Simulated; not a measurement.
# Ca2Tl6, r2SCAN: a self-consistent calculation at fixed positions

Program: an electronic-structure code (development build), plane waves with its own PAW datasets. The cell is strained, with displaced atoms. It was generated, and needn't be a real material.

## Input

Lengths are in Å, energies in eV and positions fractional. Keys for the starting density, mixing and convergence are left out.

```yaml
crystal:
  lattice:
    - [4.69275, -0.091602, -4.598536]
    - [-0.033647, 4.841062, 0.057955]
    - [4.744583, 0.024308, 4.650369]
  atoms:
    - { symbol: Ca, position: [0.983526, 0.023618, 0.978445] }
    - { symbol: Ca, position: [0.541553, 0.898853, 0.553912] }
    - { symbol: Tl, position: [0.260734, 0.473159, 0.744052] }
    - { symbol: Tl, position: [0.703899, 0.491521, 0.257148] }
    - { symbol: Tl, position: [0.04269, 0.036682, 0.499455] }
    - { symbol: Tl, position: [0.580403, 0.997864, 0.020324] }
    - { symbol: Tl, position: [0.26281, 0.43335, 0.26139] }
    - { symbol: Tl, position: [0.808755, 0.544963, 0.731093] }
kpoints:
  mp_grid: { grid: [3, 4, 3], shift: [0.5, 0.0, 0.5] }
magnetization:
  spin_polarized: false
scf:
  occupations: { method: fermi_dirac }
  lower_state_search: "off"
hamiltonian:
  pseudopotentials: { kind: paw }
  xc: r2scan
basis:
  ecutwfc: 500
```

## Result

- Free energy: -72395.0372 eV per cell, -9049.3797 eV per atom (its zero depends on the PAW datasets)
- Energy extrapolated to zero smearing: -72394.9640 eV per cell
- Valence electrons: 98
- k-points at the start of the run: 19
- Spin: not polarised

Electrons near each atom are the smooth valence density's integral over a sphere (radii in Å: Ca 1.40, Tl 1.40). The spheres may overlap, only waves up to 11 Å⁻¹ are summed, and the values aren't ionic charges.

| Atom | Electrons |
|---|---|
| Ca 1 | 8.53 |
| Ca 2 | 8.53 |
| Tl 3 | 11.38 |
| Tl 4 | 11.40 |
| Tl 5 | 11.39 |
| Tl 6 | 11.42 |
| Tl 7 | 11.36 |
| Tl 8 | 11.44 |

Long-wave Fourier components of the smooth valence density, as the integral over the cell of the density times exp(-iG·r), in electrons:

| h k l | d, Å | Re | Im |
|---|---|---|---|
| 0 0 1 | 6.642 | -2.74 | 2.52 |
| 1 0 0 | 6.567 | 0.42 | 4.40 |
| 0 1 0 | 4.840 | -5.20 | -2.18 |
| 1 0 1 | 4.718 | -3.87 | 11.9 |
| 1 0 -1 | 4.623 | -4.18 | -0.25 |
| 1 -1 0 | 3.948 | 11.1 | 10.1 |
| 0 1 1 | 3.926 | -2.25 | -1.37 |
| 0 1 -1 | 3.897 | 10.1 | -4.00 |
| 1 1 0 | 3.846 | -5.64 | -1.08 |
| 1 -1 1 | 3.403 | -7.44 | -2.32 |
| 1 -1 -1 | 3.385 | -3.55 | 5.67 |
| 1 1 1 | 3.354 | -1.98 | 3.76 |
| 0 0 2 | 3.321 | -4.86 | -4.58 |
| 1 1 -1 | 3.303 | -1.25 | 14.9 |

This state isn't known to be the ground state.
